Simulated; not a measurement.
# Co3B2Eu, r2SCAN: a self-consistent calculation at fixed positions

Program: an electronic-structure code (development build), plane waves with its own PAW datasets. The cell is a known structure type with other elements put in, then strained and with its atoms displaced. It was generated, and needn't be a real material.

## Input

Lengths are in Å, energies in eV and positions fractional. Keys for the starting density, mixing and convergence are left out.

```yaml
crystal:
  lattice:
    - [2.639395, 4.539647, 0.004886]
    - [-2.627745, 4.532921, 0.002159]
    - [0.00169, 0.002521, 3.240715]
  atoms:
    - { symbol: Co, position: [0.469819, 0.513058, 0.467763] }
    - { symbol: Co, position: [0.532847, 0.000917, 0.49669] }
    - { symbol: Co, position: [0.975901, 0.512834, 0.522231] }
    - { symbol: B, position: [0.339008, 0.36862, 0.97303] }
    - { symbol: B, position: [0.675826, 0.702016, 0.972596] }
    - { symbol: Eu, position: [0.994862, 0.027832, 0.013455] }
kpoints:
  mp_grid: { grid: [4, 4, 6], shift: [0.5, 0.5, 0.0] }
magnetization:
  spin_polarized: false
scf:
  occupations: { method: fermi_dirac }
  lower_state_search: standard
hamiltonian:
  pseudopotentials: { kind: paw }
  xc: r2scan
basis:
  ecutwfc: 500
```

## Result

- Free energy: -24480.9521 eV per cell, -4080.1587 eV per atom (its zero depends on the PAW datasets)
- Energy extrapolated to zero smearing: -24480.8678 eV per cell
- Valence electrons: 74
- k-points at the start of the run: 48
- Spin: not polarised

Electrons near each atom are the smooth valence density's integral over a sphere (radii in Å: Co 1.39, B 1.15, Eu 1.40). The spheres may overlap, only waves up to 11 Å⁻¹ are summed, and the values aren't ionic charges.

| Atom | Electrons |
|---|---|
| Co 1 | 16.97 |
| Co 2 | 16.95 |
| Co 3 | 16.95 |
| B 4 | 2.75 |
| B 5 | 2.78 |
| Eu 6 | 14.78 |

Long-wave Fourier components of the smooth valence density, as its integral over the cell times exp(-iG·r), in electrons:

| h k l | d, Å | Re | Im |
|---|---|---|---|
| 1 0 0 | 4.560 | -3.68 | 3.01 |
| 0 1 0 | 4.550 | -4.19 | 0.57 |
| 1 1 0 | 4.536 | -3.94 | 2.45 |
| 0 0 1 | 3.241 | -25.7 | -1.38 |
| 1 0 1 | 2.644 | 18.0 | 1.62 |
| 0 1 -1 | 2.640 | 18.7 | -2.63 |
| 1 0 -1 | 2.639 | 19.3 | -5.00 |
| 0 1 1 | 2.639 | 18.4 | -3.46 |
| 1 1 1 | 2.639 | 19.2 | -8.51 |
| 1 1 -1 | 2.635 | 18.6 | 0.88 |
| 1 -1 0 | 2.634 | -1.44 | 4.87 |
| 2 1 0 | 2.626 | -1.71 | -12.4 |
| 1 2 0 | 2.620 | -1.79 | -1.58 |
| 2 0 0 | 2.280 | 35.9 | 3.43 |

This state isn't known to be the ground state.
